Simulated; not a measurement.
# B2Zn2Sb2, ωPBEh: a self-consistent calculation at fixed positions

Program: an electronic-structure code (development build), plane waves with its own PAW datasets. The cell is a known structure type with other elements put in, at an estimated volume. It was generated, and needn't be a real material.

## Input

Lengths are in Å, energies in eV and positions fractional. Keys for the starting density, mixing and convergence are left out.

```yaml
crystal:
  lattice:
    - [3.809065, 0.0, 0.0]
    - [-1.904532, 3.298751, 0.0]
    - [0.0, 0.0, 8.809511]
  atoms:
    - { symbol: B, position: [0.0, 0.0, 0.0] }
    - { symbol: B, position: [0.0, 0.0, 0.5] }
    - { symbol: Zn, position: [0.3333, 0.6667, 0.75] }
    - { symbol: Zn, position: [0.6666, 0.3333, 0.25] }
    - { symbol: Sb, position: [0.3333, 0.6667, 0.25] }
    - { symbol: Sb, position: [0.6666, 0.3333, 0.75] }
kpoints:
  mp_grid: { grid: [4, 4, 1], shift: [0, 0, 0] }
magnetization:
  spin_polarized: false
scf:
  occupations: { method: fermi_dirac }
hamiltonian:
  pseudopotentials: { kind: paw }
  xc: wpbeh
basis:
  ecutwfc: 420
```

## Result

The hybrid ran on the mesh above. Its free energy and density were then corrected to a 6×6×2 mesh, by adding the change that a PBE run showed between the two meshes.

- Free energy: -19907.7230 eV per cell, -3317.9538 eV per atom (its zero depends on the PAW datasets)
- Valence electrons: 60
- k-points at the start of the run: 7
- Spin: not polarised

Electrons near each atom are the smooth valence density's integral over a sphere (radii in Å: B 1.15, Zn 1.40, Sb 1.40). The spheres may overlap, only waves up to 11 Å⁻¹ are summed, and the values aren't ionic charges.

| Atom | Electrons |
|---|---|
| B 1 | 1.96 |
| B 2 | 1.96 |
| Zn 3 | 12.31 |
| Zn 4 | 12.31 |
| Sb 5 | 13.68 |
| Sb 6 | 13.68 |

Long-wave Fourier components of the smooth valence density, as its integral over the cell times exp(-iG·r), in electrons:

| h k l | d, Å | Re | Im |
|---|---|---|---|
| 0 0 2 | 4.405 | -38.9 | 0.00 |
| 0 1 0 | 3.299 | -15.6 | 0.00 |
| 1 -1 0 | 3.299 | -15.6 | -0.01 |
| 1 0 0 | 3.299 | -15.6 | -0.01 |
| 0 1 1 | 3.089 | 0.89 | 0.00 |
| 0 1 -1 | 3.089 | -0.89 | 0.00 |
| 1 -1 1 | 3.089 | 0.89 | 0.00 |
| 1 -1 -1 | 3.089 | -0.89 | 0.00 |
| 1 0 1 | 3.089 | -0.89 | 0.00 |
| 1 0 -1 | 3.089 | 0.89 | 0.00 |
| 0 1 2 | 2.640 | 17.5 | 0.00 |
| 0 1 -2 | 2.640 | 17.5 | 0.00 |
| 1 -1 2 | 2.640 | 17.5 | 0.00 |
| 1 -1 -2 | 2.640 | 17.5 | 0.00 |

This state isn't known to be the ground state.
